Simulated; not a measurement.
# F4Ni2, r2SCAN +U: a self-consistent calculation at fixed positions

Program: an electronic-structure code (development build), plane waves with its own PAW datasets. The cell matches entry 2100984 of the Crystallography Open Database, at 1.027 times its volume per atom.

## Input

Lengths are in Å, energies in eV and positions fractional. Keys for the starting density, mixing and convergence are left out.

```yaml
crystal:
  lattice:
    - [4.69099018, 0.0, 0.0]
    - [0.0, 4.69099018, 0.0]
    - [0.0, 0.0, 3.11098292]
  atoms:
    - { symbol: F, position: [0.30369, 0.30369, 0.0], spin: 0.0 }
    - { symbol: F, position: [0.19631, 0.80369, 0.5], spin: 0.0 }
    - { symbol: F, position: [0.69631, 0.69631, 0.0], spin: 0.0 }
    - { symbol: F, position: [0.80369, 0.19631, 0.5], spin: 0.0 }
    - { symbol: Ni, position: [0.0, 0.0, 0.0], spin: 2.0 }
    - { symbol: Ni, position: [0.5, 0.5, 0.5], spin: -2.0 }
kpoints:
  mp_grid: { grid: [4, 4, 6], shift: [0.5, 0.5, 0.0] }
magnetization:
  spin_polarized: true
scf:
  occupations: { method: fermi_dirac }
hamiltonian:
  pseudopotentials: { kind: paw }
  xc: r2scan
  hubbard:
    projectors: all-electron-ortho-atomic
    sites: [{ species: Ni, l: d, u: 6.56, j: 0.46 }]
basis:
  ecutwfc: 500
```

## Result

- Free energy: -14930.8026 eV per cell, -2488.4671 eV per atom (its zero depends on the PAW datasets)
- Energy extrapolated to zero smearing: -14930.8026 eV per cell
- Valence electrons: 64
- k-points at the start of the run: 24
- Spin: collinear
- Total spin moment of the cell: about 0.0 μB

Electrons near each atom are the smooth valence density's integral over a sphere (radii in Å: F 0.96, Ni 1.38). The spheres may overlap, only waves up to 11 Å⁻¹ are summed, and the values aren't ionic charges. The spin moments are the program's own, from other spheres that don't overlap.

| Atom | Electrons | Spin moment, μB |
|---|---|---|
| F 1 | 6.78 | -0.02 |
| F 2 | 6.78 | 0.02 |
| F 3 | 6.78 | -0.02 |
| F 4 | 6.78 | 0.02 |
| Ni 5 | 17.45 | 1.80 |
| Ni 6 | 17.45 | -1.80 |

Long-wave Fourier components of the smooth valence density, as its integral over the cell times exp(-iG·r), in electrons:

| h k l | d, Å | Re | Im |
|---|---|---|---|
| 1 1 0 | 3.317 | 30.3 | 0.00 |
| 1 -1 0 | 3.317 | 30.3 | 0.00 |
| 0 1 1 | 2.593 | 18.2 | 0.00 |
| 0 1 -1 | 2.593 | 18.2 | 0.00 |
| 1 0 1 | 2.593 | 18.2 | 0.00 |
| 1 0 -1 | 2.593 | 18.2 | 0.00 |
| 0 2 0 | 2.345 | 8.98 | 0.00 |
| 2 0 0 | 2.345 | 8.98 | 0.00 |
| 1 1 1 | 2.269 | -16.2 | 0.00 |
| 1 1 -1 | 2.269 | -16.2 | 0.00 |
| 1 -1 1 | 2.269 | 16.2 | 0.00 |
| 1 -1 -1 | 2.269 | 16.2 | 0.00 |
| 1 2 0 | 2.098 | 9.93 | 0.00 |
| 1 -2 0 | 2.098 | -9.93 | 0.00 |

This state isn't known to be the ground state.
